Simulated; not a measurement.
# OCSeNH4, r2SCAN: a self-consistent calculation at fixed positions

Program: an electronic-structure code (development build), plane waves with its own PAW datasets. The system is an isolated atom, molecule or cluster in a periodic box.

## Input

Lengths are in Å, energies in eV and positions fractional. Keys for the starting density, mixing and convergence are left out.

```yaml
crystal:
  lattice:
    - [11.352739, 0.0, 0.0]
    - [0.0, 11.166924, 0.0]
    - [0.0, 0.0, 10.384308]
  atoms:
    - { symbol: O, position: [0.522981874, 0.401857584, 0.459028361] }
    - { symbol: C, position: [0.563601028, 0.520345027, 0.495800567] }
    - { symbol: Se, position: [0.46479602, 0.637611436, 0.405111418] }
    - { symbol: "N", position: [0.344980675, 0.64882535, 0.532839526], spin: 1.0 }
    - { symbol: H, position: [0.592009463, 0.35117465, 0.474074282] }
    - { symbol: H, position: [0.655019325, 0.532037201, 0.463051154] }
    - { symbol: H, position: [0.555151698, 0.533447918, 0.594888582] }
    - { symbol: H, position: [0.355520966, 0.579333618, 0.591934387] }
kpoints:
  mp_grid: { grid: [1, 1, 1], shift: [0.0, 0.0, 0.0] }
magnetization:
  spin_polarized: true
scf:
  occupations: { method: gaussian, width: 0.1228 }
hamiltonian:
  pseudopotentials: { kind: paw }
  xc: r2scan
basis:
  ecutwfc: 500
```

## Result

- Free energy: -6743.9919 eV per cell, -842.9990 eV per atom (its zero depends on the PAW datasets)
- Energy extrapolated to zero smearing: -6743.9919 eV per cell
- Valence electrons: 35
- k-points at the start of the run: 1
- Spin: collinear
- Total spin moment of the cell: about 1.0 μB

Electrons near each atom are the smooth valence density's integral over a sphere (radii in Å: O 0.95, C 1.06, Se 1.40, N 1.02, H 0.66). The spheres may overlap, only waves up to 11 Å⁻¹ are summed, and the values aren't ionic charges. The spin moments are the program's own, from other spheres that don't overlap.

| Atom | Electrons | Spin moment, μB |
|---|---|---|
| O 1 | 5.94 | 0.00 |
| C 2 | 4.56 | 0.00 |
| Se 3 | 15.24 | 0.06 |
| N 4 | 4.86 | 0.20 |
| H 5 | 1.03 | 0.00 |
| H 6 | 0.88 | 0.00 |
| H 7 | 0.95 | 0.00 |
| H 8 | 1.01 | 0.00 |

Long-wave Fourier components of the smooth valence density, as its integral over the cell times exp(-iG·r), in electrons:

| h k l | d, Å | Re | Im |
|---|---|---|---|
| 1 0 0 | 11.353 | -30.0 | -4.48 |
| 0 1 0 | 11.167 | -24.7 | 12.9 |
| 0 0 1 | 10.384 | -30.4 | -8.61 |
| 1 1 0 | 7.961 | 27.8 | -8.54 |
| 1 -1 0 | 7.961 | 14.8 | 12.0 |
| 1 0 1 | 7.662 | 25.5 | 12.3 |
| 1 0 -1 | 7.662 | 26.3 | -5.01 |
| 0 1 1 | 7.604 | 25.9 | -4.86 |
| 0 1 -1 | 7.604 | 17.4 | -16.0 |
| 1 1 1 | 6.318 | -28.5 | 0.51 |
| 1 1 -1 | 6.318 | -20.0 | 13.1 |
| 1 -1 1 | 6.318 | -8.24 | -14.3 |
| 1 -1 -1 | 6.318 | -17.5 | -4.45 |
| 2 0 0 | 5.676 | 19.3 | 5.03 |

This state isn't known to be the ground state.
